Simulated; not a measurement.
# K2OsO2Cl4, PBE: a self-consistent calculation at fixed positions

Program: an electronic-structure code (development build), plane waves with its own PAW datasets. The cell is strained, with displaced atoms. It was generated, and needn't be a real material.

## Input

Lengths are in Å, energies in eV and positions fractional. Keys for the starting density, mixing and convergence are left out.

```yaml
crystal:
  lattice:
    - [-3.529374, 3.546689, 4.389146]
    - [3.55739, -3.494982, 4.370221]
    - [3.544004, 3.509611, -4.347843]
  atoms:
    - { symbol: K, position: [0.707639, 0.218327, 0.462968] }
    - { symbol: K, position: [0.214584, 0.729825, 0.480346] }
    - { symbol: Os, position: [0.019579, 0.983131, 0.009393] }
    - { symbol: O, position: [0.197377, 0.217484, 0.027862] }
    - { symbol: O, position: [0.785739, 0.80733, 0.006475] }
    - { symbol: Cl, position: [0.217241, 0.246082, 0.48652] }
    - { symbol: Cl, position: [0.220838, 0.783156, 0.0466] }
    - { symbol: Cl, position: [0.78543, 0.75645, 0.527198] }
    - { symbol: Cl, position: [0.758658, 0.252979, 0.009755] }
kpoints:
  mp_grid: { grid: [3, 3, 4], shift: [0.5, 0.5, 0.5] }
magnetization:
  spin_polarized: false
scf:
  occupations: { method: fermi_dirac }
  lower_state_search: "off"
hamiltonian:
  pseudopotentials: { kind: paw }
  xc: pbe
basis:
  ecutwfc: 420
```

## Result

- Free energy: -19918.3143 eV per cell, -2213.1460 eV per atom (its zero depends on the PAW datasets)
- Energy extrapolated to zero smearing: -19918.3129 eV per cell
- Valence electrons: 74
- k-points at the start of the run: 18
- Spin: not polarised

Electrons near each atom are the smooth valence density's integral over a sphere (radii in Å: K 1.40, Os 1.40, O 0.95, Cl 1.28). The spheres may overlap, only waves up to 11 Å⁻¹ are summed, and the values aren't ionic charges.

| Atom | Electrons |
|---|---|
| K 1 | 7.80 |
| K 2 | 7.82 |
| Os 3 | 15.93 |
| O 4 | 5.65 |
| O 5 | 5.59 |
| Cl 6 | 6.24 |
| Cl 7 | 6.61 |
| Cl 8 | 6.24 |
| Cl 9 | 6.21 |

Long-wave Fourier components of the smooth valence density, as its integral over the cell times exp(-iG·r), in electrons:

| h k l | d, Å | Re | Im |
|---|---|---|---|
| 0 1 0 | 5.533 | 18.0 | 0.95 |
| 1 0 0 | 5.527 | 19.5 | -1.29 |
| 1 0 -1 | 5.499 | 17.7 | 0.54 |
| 0 1 -1 | 5.463 | 17.7 | 2.14 |
| 0 0 1 | 5.016 | 9.50 | -5.82 |
| 1 -1 0 | 4.995 | 9.36 | -4.47 |
| 1 1 -1 | 4.379 | 10.8 | -1.63 |
| 1 -1 -1 | 3.551 | 14.7 | -3.78 |
| 1 -1 1 | 3.528 | 13.8 | 0.64 |
| 1 1 0 | 3.320 | 12.0 | 4.12 |
| 2 0 -1 | 3.299 | 12.9 | -2.19 |
| 0 2 -1 | 3.287 | 12.4 | 5.25 |
| 1 1 -2 | 3.278 | 12.7 | 1.89 |
| 0 1 1 | 2.997 | 10.0 | -0.61 |

This state isn't known to be the ground state.
